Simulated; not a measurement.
# Sn2Ag2Lu2, PBE: a self-consistent calculation at fixed positions

Program: an electronic-structure code (development build), plane waves with its own PAW datasets. The cell is a crystal's, with a point defect. It was generated, and needn't be a real material.

## Input

Lengths are in Å, energies in eV and positions fractional. Keys for the starting density, mixing and convergence are left out.

```yaml
crystal:
  lattice:
    - [4.747881, -0.101315, 0.075921]
    - [-2.461682, 4.264292, -0.106196]
    - [0.11846, -0.122937, 7.392361]
  atoms:
    - { symbol: Sn, position: [0.26787, 0.629925, 0.291049] }
    - { symbol: Ag, position: [0.6726, 0.272131, 0.800321] }
    - { symbol: Lu, position: [0.886101, 0.954716, 0.060281] }
    - { symbol: Lu, position: [0.051042, 0.020062, 0.491421] }
    - { symbol: Ag, position: [0.343511, 0.66439, 0.676656] }
    - { symbol: Sn, position: [0.701383, 0.369787, 0.16894] }
kpoints:
  mp_grid: { grid: [5, 4, 3], shift: [0.0, 0.5, 0.5] }
magnetization:
  spin_polarized: false
scf:
  occupations: { method: fermi_dirac }
  lower_state_search: "off"
hamiltonian:
  pseudopotentials: { kind: paw }
  xc: pbe
basis:
  ecutwfc: 420
```

## Result

- Free energy: -56693.1701 eV per cell, -9448.8617 eV per atom (its zero depends on the PAW datasets)
- Energy extrapolated to zero smearing: -56693.1135 eV per cell
- Valence electrons: 116
- k-points at the start of the run: 30
- Spin: not polarised

Electrons near each atom are the smooth valence density's integral over a sphere (radii in Å: Sn 1.40, Ag 1.40, Lu 1.40). The spheres may overlap, only waves up to 11 Å⁻¹ are summed, and the values aren't ionic charges.

| Atom | Electrons |
|---|---|
| Sn 1 | 12.54 |
| Ag 2 | 18.05 |
| Lu 3 | 23.01 |
| Lu 4 | 22.79 |
| Ag 5 | 18.07 |
| Sn 6 | 12.64 |

Long-wave Fourier components of the smooth valence density, as the integral over the cell of the density times exp(-iG·r), in electrons:

| h k l | d, Å | Re | Im |
|---|---|---|---|
| 0 0 1 | 7.387 | -1.01 | -0.36 |
| 0 1 0 | 4.209 | 15.1 | 1.12 |
| 1 -1 0 | 4.207 | 7.19 | 8.30 |
| 1 0 0 | 4.061 | 14.2 | 7.19 |
| 1 -1 1 | 3.726 | -5.25 | -17.3 |
| 0 1 -1 | 3.708 | -5.74 | -3.45 |
| 0 0 2 | 3.693 | -0.94 | -17.5 |
| 0 1 1 | 3.608 | 4.23 | -11.9 |
| 1 -1 -1 | 3.590 | -3.01 | 10.8 |
| 1 0 1 | 3.576 | -2.58 | 17.2 |
| 1 0 -1 | 3.542 | -6.00 | 49.1 |
| 1 -1 2 | 2.837 | 53.7 | -10.1 |
| 0 1 -2 | 2.821 | 28.9 | 6.06 |
| 1 0 2 | 2.748 | 38.3 | -0.38 |

This state isn't known to be the ground state.
